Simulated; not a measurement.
# Na5SCoPt2, a composed functional: a self-consistent calculation at fixed positions

Program: an electronic-structure code (development build), plane waves with its own PAW datasets. The cell is disordered. It was generated, and needn't be a real material.

## Input

Lengths are in Å, energies in eV and positions fractional. Keys for the starting density, mixing and convergence are left out.

```yaml
crystal:
  lattice:
    - [6.657305, 0.610013, -0.274297]
    - [0.031773, 5.045091, 0.009169]
    - [1.04819, -1.200927, 6.153843]
  atoms:
    - { symbol: Na, position: [0.350192, 0.390221, 0.689034] }
    - { symbol: S, position: [0.283021, 0.308925, 0.272234] }
    - { symbol: Na, position: [0.930572, 0.321945, 0.108305] }
    - { symbol: Na, position: [0.846634, 0.935901, 0.415727] }
    - { symbol: Na, position: [0.253473, 0.780927, 0.126027] }
    - { symbol: Na, position: [0.888761, 0.491069, 0.679123] }
    - { symbol: Co, position: [0.559243, 0.575153, 0.346714] }
    - { symbol: Pt, position: [0.534655, 0.889868, 0.781195] }
    - { symbol: Pt, position: [0.134446, 0.931687, 0.733966] }
kpoints:
  mp_grid: { grid: [3, 4, 3], shift: [0.0, 0.0, 0.5] }
magnetization:
  spin_polarized: false
scf:
  occupations: { method: fermi_dirac }
  lower_state_search: "off"
hamiltonian:
  pseudopotentials: { kind: paw }
  xc: { exchange: r2scan, correlation: pbe }
basis:
  ecutwfc: 500
```

## Result

- Free energy: -38546.4301 eV per cell, -4282.9367 eV per atom (its zero depends on the PAW datasets)
- Energy extrapolated to zero smearing: -38546.3161 eV per cell
- Valence electrons: 104
- k-points at the start of the run: 19
- Spin: not polarised

Electrons near each atom are the smooth valence density's integral over a sphere (radii in Å: Na 1.40, S 1.32, Co 1.39, Pt 1.40). The spheres may overlap, only waves up to 11 Å⁻¹ are summed, and the values aren't ionic charges.

| Atom | Electrons |
|---|---|
| Na 1 | 8.40 |
| S 2 | 5.28 |
| Na 3 | 8.33 |
| Na 4 | 8.29 |
| Na 5 | 8.39 |
| Na 6 | 8.31 |
| Co 7 | 16.11 |
| Pt 8 | 16.81 |
| Pt 9 | 16.91 |

Long-wave Fourier components of the smooth valence density, as its integral over the cell times exp(-iG·r), in electrons:

| h k l | d, Å | Re | Im |
|---|---|---|---|
| 1 0 0 | 6.604 | -7.54 | -7.34 |
| 0 0 1 | 6.194 | -9.76 | 13.7 |
| 0 1 0 | 4.921 | 1.52 | 16.6 |
| 1 0 1 | 4.838 | 14.0 | -6.28 |
| 0 1 -1 | 4.291 | 12.3 | -23.6 |
| 1 0 -1 | 4.254 | -3.79 | -11.4 |
| 1 1 0 | 4.195 | 9.28 | -19.9 |
| 1 -1 0 | 3.737 | 7.95 | 4.36 |
| 1 1 -1 | 3.624 | -2.08 | 6.37 |
| 1 -1 1 | 3.572 | -14.5 | -8.58 |
| 0 1 1 | 3.527 | 1.60 | 15.6 |
| 1 1 1 | 3.340 | -2.36 | -22.4 |
| 2 0 0 | 3.302 | 10.3 | 0.74 |
| 0 0 2 | 3.097 | -33.0 | -2.56 |

This state isn't known to be the ground state.
